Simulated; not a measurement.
# LaNi3, PBE: a self-consistent calculation at fixed positions

Program: an electronic-structure code (development build), plane waves with its own PAW datasets. The cell is a known structure type with other elements put in, then strained and with its atoms displaced. It was generated, and needn't be a real material.

## Input

Lengths are in Å, energies in eV and positions fractional. Keys for the starting density, mixing and convergence are left out.

```yaml
crystal:
  lattice:
    - [4.034367, -0.011602, 0.003531]
    - [-0.011602, 4.060169, 0.00452]
    - [0.003531, 0.00452, 4.056143]
  atoms:
    - { symbol: La, position: [0.968976, 0.958229, 0.963973] }
    - { symbol: Ni, position: [0.024376, 0.489294, 0.507956] }
    - { symbol: Ni, position: [0.558008, 0.974114, 0.444234] }
    - { symbol: Ni, position: [0.517282, 0.501401, 0.071738] }
kpoints:
  mp_grid: { grid: [5, 5, 5], shift: [0.0, 0.5, 0.5] }
magnetization:
  spin_polarized: false
scf:
  occupations: { method: fermi_dirac, width: 0.1354 }
  lower_state_search: "off"
hamiltonian:
  pseudopotentials: { kind: paw }
  xc: pbe
basis:
  ecutwfc: 420
```

## Result

- Free energy: -23769.1299 eV per cell, -5942.2825 eV per atom (its zero depends on the PAW datasets)
- Energy extrapolated to zero smearing: -23769.0494 eV per cell
- Valence electrons: 65
- k-points at the start of the run: 63
- Spin: not polarised

Electrons near each atom are the smooth valence density's integral over a sphere (radii in Å: La 1.40, Ni 1.38). The spheres may overlap, only waves up to 11 Å⁻¹ are summed, and the values aren't ionic charges.

| Atom | Electrons |
|---|---|
| La 1 | 8.55 |
| Ni 2 | 17.47 |
| Ni 3 | 17.60 |
| Ni 4 | 17.56 |

Long-wave Fourier components of the smooth valence density, as its integral over the cell times exp(-iG·r), in electrons:

| h k l | d, Å | Re | Im |
|---|---|---|---|
| 0 1 0 | 4.060 | -9.58 | 3.21 |
| 0 0 1 | 4.056 | -9.93 | -9.82 |
| 1 0 0 | 4.034 | -8.39 | 6.00 |
| 0 1 1 | 2.873 | -6.91 | 1.33 |
| 1 -1 0 | 2.870 | -7.52 | 8.06 |
| 0 1 -1 | 2.866 | -8.18 | -1.48 |
| 1 0 1 | 2.863 | -7.59 | 11.1 |
| 1 0 -1 | 2.858 | -12.0 | -11.9 |
| 1 1 0 | 2.854 | -9.74 | 3.89 |
| 1 -1 -1 | 2.343 | 32.4 | -7.71 |
| 1 -1 1 | 2.342 | 35.4 | -11.0 |
| 1 1 1 | 2.337 | 35.0 | -4.74 |
| 1 1 -1 | 2.331 | 35.1 | -2.27 |
| 0 2 0 | 2.030 | 32.5 | 5.36 |

This state isn't known to be the ground state.
